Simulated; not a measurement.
# Os3Dy, a composed functional: a self-consistent calculation at fixed positions

Program: an electronic-structure code (development build), plane waves with its own PAW datasets. The cell is a known structure type with other elements put in, at an estimated volume. It was generated, and needn't be a real material.

## Input

Lengths are in Å, energies in eV and positions fractional. Keys for the starting density, mixing and convergence are left out.

```yaml
crystal:
  lattice:
    - [3.84531, 0.0, 0.0]
    - [0.0, 3.84531, 0.0]
    - [0.0, 0.0, 3.84531]
  atoms:
    - { symbol: Os, position: [0.0, 0.5, 0.5] }
    - { symbol: Os, position: [0.5, 0.0, 0.5] }
    - { symbol: Os, position: [0.5, 0.5, 0.0] }
    - { symbol: Dy, position: [0.0, 0.0, 0.0] }
kpoints:
  mp_grid: { grid: [5, 5, 5], shift: [0.0, 0.0, 0.0] }
magnetization:
  spin_polarized: false
scf:
  occupations: { method: fermi_dirac, width: 0.0333 }
  lower_state_search: "off"
hamiltonian:
  pseudopotentials: { kind: paw }
  xc:
    exchange: { pbe: { weight: 1.0, kappa: 1.079, mu: 0.2735 } }
    correlation: lda
basis:
  ecutwfc: 420
```

## Result

- Free energy: -45434.9324 eV per cell, -11358.7331 eV per atom (its zero depends on the PAW datasets)
- Energy extrapolated to zero smearing: -45434.9082 eV per cell
- Valence electrons: 68
- k-points at the start of the run: 10
- Spin: not polarised

Electrons near each atom are the smooth valence density's integral over a sphere (radii in Å: Os 1.40, Dy 1.40). The spheres may overlap, only waves up to 11 Å⁻¹ are summed, and the values aren't ionic charges.

| Atom | Electrons |
|---|---|
| Os 1 | 15.32 |
| Os 2 | 15.32 |
| Os 3 | 15.32 |
| Dy 4 | 18.89 |

Long-wave Fourier components of the smooth valence density, as its integral over the cell times exp(-iG·r), in electrons:

| h k l | d, Å | Re | Im |
|---|---|---|---|
| 0 0 1 | 3.845 | 3.67 | 0.00 |
| 0 1 0 | 3.845 | 3.67 | 0.00 |
| 1 0 0 | 3.845 | 3.67 | 0.00 |
| 0 1 1 | 2.719 | 3.56 | 0.00 |
| 0 1 -1 | 2.719 | 3.56 | 0.00 |
| 1 0 1 | 2.719 | 3.56 | 0.00 |
| 1 0 -1 | 2.719 | 3.56 | 0.00 |
| 1 1 0 | 2.719 | 3.56 | 0.00 |
| 1 -1 0 | 2.719 | 3.56 | 0.00 |
| 1 1 1 | 2.220 | 28.2 | 0.00 |
| 1 1 -1 | 2.220 | 28.2 | 0.00 |
| 1 -1 1 | 2.220 | 28.2 | 0.00 |
| 1 -1 -1 | 2.220 | 28.2 | 0.00 |
| 0 0 2 | 1.923 | 22.3 | 0.00 |

This state isn't known to be the ground state.
